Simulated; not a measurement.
# RuB, PBE: a self-consistent calculation at fixed positions

Program: an electronic-structure code (development build), plane waves with its own PAW datasets. The system is an isolated atom, molecule or cluster in a periodic box.

## Input

Lengths are in Å, energies in eV and positions fractional. Keys for the starting density, mixing and convergence are left out.

```yaml
crystal:
  lattice:
    - [9.634767, 0.0, 0.0]
    - [0.0, 11.06861, 0.0]
    - [0.0, 0.0, 10.706638]
  atoms:
    - { symbol: Ru, position: [0.24968, 0.568123, 0.113643] }
    - { symbol: B, position: [0.146337, 0.603318, 0.335504] }
kpoints:
  mp_grid: { grid: [1, 1, 1], shift: [0.0, 0.0, 0.0] }
magnetization:
  spin_polarized: false
scf:
  occupations: { method: gaussian, width: 0.0122 }
  lower_state_search: "off"
hamiltonian:
  pseudopotentials: { kind: paw }
  xc: pbe
basis:
  ecutwfc: 420
```

## Result

- Free energy: -6022.7637 eV per cell, -3011.3819 eV per atom (its zero depends on the PAW datasets)
- Energy extrapolated to zero smearing: -6022.7583 eV per cell
- Valence electrons: 19
- k-points at the start of the run: 1
- Spin: not polarised

Electrons near each atom are the smooth valence density's integral over a sphere (radii in Å: Ru 1.40, B 1.15). The spheres may overlap, only waves up to 11 Å⁻¹ are summed, and the values aren't ionic charges.

| Atom | Electrons |
|---|---|
| Ru 1 | 14.63 |
| B 2 | 1.94 |

Long-wave Fourier components of the smooth valence density, as its integral over the cell times exp(-iG·r), in electrons:

| h k l | d, Å | Re | Im |
|---|---|---|---|
| 0 1 0 | 11.069 | -16.2 | 8.10 |
| 0 0 1 | 10.707 | 9.91 | -12.4 |
| 1 0 0 | 9.635 | 1.79 | -17.3 |
| 0 1 1 | 7.696 | -3.50 | 14.3 |
| 0 1 -1 | 7.696 | -14.3 | -6.84 |
| 1 1 0 | 7.267 | 5.96 | 15.8 |
| 1 -1 0 | 7.267 | -8.61 | 13.8 |
| 1 0 1 | 7.162 | -12.1 | -11.2 |
| 1 0 -1 | 7.162 | 10.5 | -8.34 |
| 1 1 1 | 6.013 | 14.8 | 4.53 |
| 1 1 -1 | 6.013 | -6.08 | 12.0 |
| 1 -1 1 | 6.013 | 5.69 | 15.1 |
| 1 -1 -1 | 6.013 | -12.0 | 3.30 |
| 0 2 0 | 5.534 | 9.54 | -12.6 |

This state isn't known to be the ground state.
